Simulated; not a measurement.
# Se3SnSi, r2SCAN: a self-consistent calculation at fixed positions

Program: an electronic-structure code (development build), plane waves with its own PAW datasets. The cell is a known structure type with other elements put in, at an estimated volume. It was generated, and needn't be a real material.

## Input

Lengths are in Å, energies in eV and positions fractional. Keys for the starting density, mixing and convergence are left out.

```yaml
crystal:
  lattice:
    - [5.036144, 0.0, 0.0]
    - [0.0, 5.036144, 0.0]
    - [0.0, 0.0, 5.036144]
  atoms:
    - { symbol: Se, position: [0.0, 0.5, 0.5] }
    - { symbol: Se, position: [0.5, 0.0, 0.5] }
    - { symbol: Se, position: [0.5, 0.5, 0.0] }
    - { symbol: Sn, position: [0.0, 0.0, 0.0] }
    - { symbol: Si, position: [0.5, 0.5, 0.5] }
kpoints:
  mp_grid: { grid: [4, 4, 4], shift: [0.0, 0.0, 0.0] }
magnetization:
  spin_polarized: false
scf:
  occupations: { method: methfessel_paxton, width: 0.0152 }
  lower_state_search: "off"
hamiltonian:
  pseudopotentials: { kind: paw }
  xc: r2scan
basis:
  ecutwfc: 500
```

## Result

- Free energy: -23111.5175 eV per cell, -4622.3035 eV per atom (its zero depends on the PAW datasets)
- Energy extrapolated to zero smearing: -23111.5174 eV per cell
- Valence electrons: 66
- k-points at the start of the run: 10
- Spin: not polarised

Electrons near each atom are the smooth valence density's integral over a sphere (radii in Å: Se 1.40, Sn 1.40, Si 1.40). The spheres may overlap, only waves up to 11 Å⁻¹ are summed, and the values aren't ionic charges.

| Atom | Electrons |
|---|---|
| Se 1 | 14.99 |
| Se 2 | 14.99 |
| Se 3 | 14.99 |
| Sn 4 | 11.74 |
| Si 5 | 3.22 |

Long-wave Fourier components of the smooth valence density, as its integral over the cell times exp(-iG·r), in electrons:

| h k l | d, Å | Re | Im |
|---|---|---|---|
| 0 0 1 | 5.036 | -5.14 | 0.00 |
| 0 1 0 | 5.036 | -5.14 | 0.00 |
| 1 0 0 | 5.036 | -5.14 | 0.00 |
| 0 1 1 | 3.561 | -1.57 | 0.00 |
| 0 1 -1 | 3.561 | -1.57 | 0.00 |
| 1 0 1 | 3.561 | -1.57 | 0.00 |
| 1 0 -1 | 3.561 | -1.57 | 0.00 |
| 1 1 0 | 3.561 | -1.57 | 0.00 |
| 1 -1 0 | 3.561 | -1.57 | 0.00 |
| 1 1 1 | 2.908 | 38.9 | 0.00 |
| 1 1 -1 | 2.908 | 38.9 | 0.00 |
| 1 -1 1 | 2.908 | 38.9 | 0.00 |
| 1 -1 -1 | 2.908 | 38.9 | 0.00 |
| 0 0 2 | 2.518 | 36.0 | 0.00 |

This state isn't known to be the ground state.
